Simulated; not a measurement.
# Co4P4, a composed functional: a self-consistent calculation at fixed positions

Program: an electronic-structure code (development build), plane waves with its own PAW datasets. The cell is a known structure type with other elements put in, at an estimated volume. It was generated, and needn't be a real material.

## Input

Lengths are in Å, energies in eV and positions fractional. Keys for the starting density, mixing and convergence are left out.

```yaml
crystal:
  lattice:
    - [5.011968, 0.0, 0.0]
    - [0.0, 3.195511, 0.0]
    - [0.0, 0.0, 5.597795]
  atoms:
    - { symbol: Co, position: [0.0015, 0.25, 0.2007] }
    - { symbol: Co, position: [0.4985, 0.75, 0.7007] }
    - { symbol: Co, position: [0.5015, 0.25, 0.2993] }
    - { symbol: Co, position: [0.9985, 0.75, 0.7993] }
    - { symbol: P, position: [0.1926, 0.25, 0.5775] }
    - { symbol: P, position: [0.3074, 0.75, 0.0775] }
    - { symbol: P, position: [0.6926, 0.25, 0.9225] }
    - { symbol: P, position: [0.8074, 0.75, 0.4225] }
kpoints:
  mp_grid: { grid: [4, 6, 3], shift: [0.0, 0.0, 0.5] }
magnetization:
  spin_polarized: false
scf:
  occupations: { method: fermi_dirac }
  lower_state_search: "off"
hamiltonian:
  pseudopotentials: { kind: paw }
  xc: { exchange: slater, correlation: vwn5 }
basis:
  ecutwfc: 420
```

## Result

- Free energy: -23162.8631 eV per cell, -2895.3579 eV per atom (its zero depends on the PAW datasets)
- Energy extrapolated to zero smearing: -23162.7914 eV per cell
- Valence electrons: 88
- k-points at the start of the run: 24
- Spin: not polarised

Electrons near each atom are the smooth valence density's integral over a sphere (radii in Å: Co 1.39, P 1.39). The spheres may overlap, only waves up to 11 Å⁻¹ are summed, and the values aren't ionic charges.

| Atom | Electrons |
|---|---|
| Co 1 | 17.60 |
| Co 2 | 17.60 |
| Co 3 | 17.60 |
| Co 4 | 17.60 |
| P 5 | 5.13 |
| P 6 | 5.13 |
| P 7 | 5.13 |
| P 8 | 5.13 |

Long-wave Fourier components of the smooth valence density, as its integral over the cell times exp(-iG·r), in electrons:

| h k l | d, Å | Re | Im |
|---|---|---|---|
| 1 0 1 | 3.734 | 13.8 | 0.00 |
| 1 0 -1 | 3.734 | 13.8 | 0.00 |
| 0 0 2 | 2.799 | -36.4 | 0.00 |
| 0 1 1 | 2.775 | -43.5 | 0.00 |
| 0 1 -1 | 2.775 | 43.5 | 0.00 |
| 2 0 0 | 2.506 | 42.3 | 0.00 |
| 1 0 2 | 2.444 | -3.23 | 0.00 |
| 1 0 -2 | 2.444 | 3.23 | 0.00 |
| 1 1 1 | 2.428 | 3.04 | 0.00 |
| 1 1 -1 | 2.428 | 3.04 | 0.00 |
| 1 -1 1 | 2.428 | -3.04 | 0.00 |
| 1 -1 -1 | 2.428 | -3.04 | 0.00 |
| 2 0 1 | 2.287 | 0.25 | 0.00 |
| 2 0 -1 | 2.287 | -0.25 | 0.00 |

This state isn't known to be the ground state.
